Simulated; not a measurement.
# Ge6Ta3, PBE: a self-consistent calculation at fixed positions

Program: an electronic-structure code (development build), plane waves with its own PAW datasets. The cell is a slab in vacuum. It was generated, and needn't be a real material.

## Input

Lengths are in Å, energies in eV and positions fractional. Keys for the starting density, mixing and convergence are left out.

```yaml
crystal:
  lattice:
    - [4.784347, 0.0, 0.0]
    - [-2.419079, 4.171687, 0.0]
    - [0.0, 0.0, 18.029665]
  atoms:
    - { symbol: Ge, position: [0.161216, 0.817629, 0.052978] }
    - { symbol: Ge, position: [0.243743, 0.190891, 0.172598] }
    - { symbol: Ge, position: [0.161784, 0.320622, 0.306107] }
    - { symbol: Ge, position: [0.8158, 0.137586, 0.05367] }
    - { symbol: Ge, position: [0.751856, 0.839257, 0.190509] }
    - { symbol: Ge, position: [0.833865, 0.687783, 0.317659] }
    - { symbol: Ta, position: [0.468194, 0.453901, 0.038559] }
    - { symbol: Ta, position: [0.949064, 0.505876, 0.186926] }
    - { symbol: Ta, position: [0.463948, 0.973166, 0.295918] }
kpoints:
  mp_grid: { grid: [4, 4, 1], shift: [0.5, 0.5, 0.0] }
magnetization:
  spin_polarized: false
scf:
  occupations: { method: fermi_dirac }
  lower_state_search: "off"
hamiltonian:
  pseudopotentials: { kind: paw }
  xc: pbe
basis:
  ecutwfc: 420
```

## Result

- Free energy: -55560.2932 eV per cell, -6173.3659 eV per atom (its zero depends on the PAW datasets)
- Energy extrapolated to zero smearing: -55560.1830 eV per cell
- Valence electrons: 123
- k-points at the start of the run: 8
- Spin: not polarised

Electrons near each atom are the smooth valence density's integral over a sphere (radii in Å: Ge 1.40, Ta 1.40). The spheres may overlap, only waves up to 11 Å⁻¹ are summed, and the values aren't ionic charges.

| Atom | Electrons |
|---|---|
| Ge 1 | 13.10 |
| Ge 2 | 13.63 |
| Ge 3 | 13.17 |
| Ge 4 | 13.06 |
| Ge 5 | 13.86 |
| Ge 6 | 13.20 |
| Ta 7 | 11.09 |
| Ta 8 | 11.52 |
| Ta 9 | 11.21 |

Long-wave Fourier components of the smooth valence density, as its integral over the cell times exp(-iG·r), in electrons:

| h k l | d, Å | Re | Im |
|---|---|---|---|
| 0 0 1 | 18.030 | 40.8 | -86.7 |
| 0 0 2 | 9.015 | -23.2 | -25.5 |
| 0 0 3 | 6.010 | 18.7 | -0.66 |
| 0 0 4 | 4.507 | 11.3 | -30.2 |
| 0 1 0 | 4.172 | 4.30 | 0.35 |
| 1 -1 0 | 4.162 | 13.6 | -0.98 |
| 1 0 0 | 4.139 | 14.0 | 0.00 |
| 0 1 1 | 4.064 | 6.13 | -6.03 |
| 0 1 -1 | 4.064 | 3.71 | -0.57 |
| 1 -1 1 | 4.055 | 0.27 | -12.9 |
| 1 -1 -1 | 4.055 | 0.90 | 12.4 |
| 1 0 1 | 4.034 | 4.06 | -13.2 |
| 1 0 -1 | 4.034 | 2.19 | 10.8 |
| 0 1 2 | 3.786 | -3.14 | -8.85 |

This state isn't known to be the ground state.
